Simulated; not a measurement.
# Ti2Gd2Ge2, PBE: a self-consistent calculation at fixed positions

Program: an electronic-structure code (development build), plane waves with its own PAW datasets. The cell is a crystal's, with a point defect. It was generated, and needn't be a real material.

## Input

Lengths are in Å, energies in eV and positions fractional. Keys for the starting density, mixing and convergence are left out.

```yaml
crystal:
  lattice:
    - [-0.009185, 4.08592, -0.001212]
    - [4.092499, -0.009185, 0.011489]
    - [2.019799, 2.040673, -7.714864]
  atoms:
    - { symbol: Ti, position: [0.311992, 0.308523, 0.352469] }
    - { symbol: Gd, position: [0.663437, 0.679035, 0.669706] }
    - { symbol: Ge, position: [0.102143, 0.148745, 0.756451] }
    - { symbol: Ge, position: [0.866949, 0.882274, 0.237786] }
    - { symbol: Gd, position: [0.014039, 0.504127, 0.993246] }
    - { symbol: Ti, position: [0.5155, 0.009342, 0.0039] }
kpoints:
  mp_grid: { grid: [5, 5, 3], shift: [0.5, 0.5, 0.0] }
magnetization:
  spin_polarized: true
scf:
  occupations: { method: fermi_dirac }
hamiltonian:
  pseudopotentials: { kind: paw }
  xc: pbe
basis:
  ecutwfc: 420
```

## Result

- Free energy: -32255.1818 eV per cell, -5375.8636 eV per atom (its zero depends on the PAW datasets)
- Energy extrapolated to zero smearing: -32255.0868 eV per cell
- Valence electrons: 88
- k-points at the start of the run: 38
- Spin: collinear
- Total spin moment of the cell: about 16.8 μB

Electrons near each atom are the smooth valence density's integral over a sphere (radii in Å: Ti 1.40, Gd 1.40, Ge 1.40). The spheres may overlap, only waves up to 11 Å⁻¹ are summed, and the values aren't ionic charges. The spin moments are the program's own, from other spheres that don't overlap.

| Atom | Electrons | Spin moment, μB |
|---|---|---|
| Ti 1 | 10.47 | 1.11 |
| Gd 2 | 15.78 | 7.06 |
| Ge 3 | 13.29 | -0.05 |
| Ge 4 | 13.09 | -0.07 |
| Gd 5 | 16.16 | 7.00 |
| Ti 6 | 10.98 | 0.46 |

Long-wave Fourier components of the smooth valence density, as its integral over the cell times exp(-iG·r), in electrons:

| h k l | d, Å | Re | Im |
|---|---|---|---|
| 0 0 1 | 7.720 | 14.4 | 5.95 |
| 0 1 0 | 3.961 | 2.16 | 1.66 |
| 1 0 1 | 3.950 | 9.06 | -1.14 |
| 0 1 1 | 3.950 | 1.23 | -5.27 |
| 1 0 0 | 3.949 | 10.5 | 4.13 |
| 0 0 2 | 3.860 | -9.82 | -2.48 |
| 0 1 -1 | 3.212 | 0.87 | 3.55 |
| 1 0 2 | 3.201 | 8.79 | -1.61 |
| 1 0 -1 | 3.199 | 8.87 | 0.44 |
| 0 1 2 | 3.194 | 3.45 | -2.63 |
| 1 -1 0 | 2.898 | 18.5 | 5.42 |
| 1 1 1 | 2.885 | 18.9 | 2.76 |
| 1 -1 1 | 2.717 | -26.3 | 3.06 |
| 1 -1 -1 | 2.709 | -20.8 | -1.69 |

This state isn't known to be the ground state.
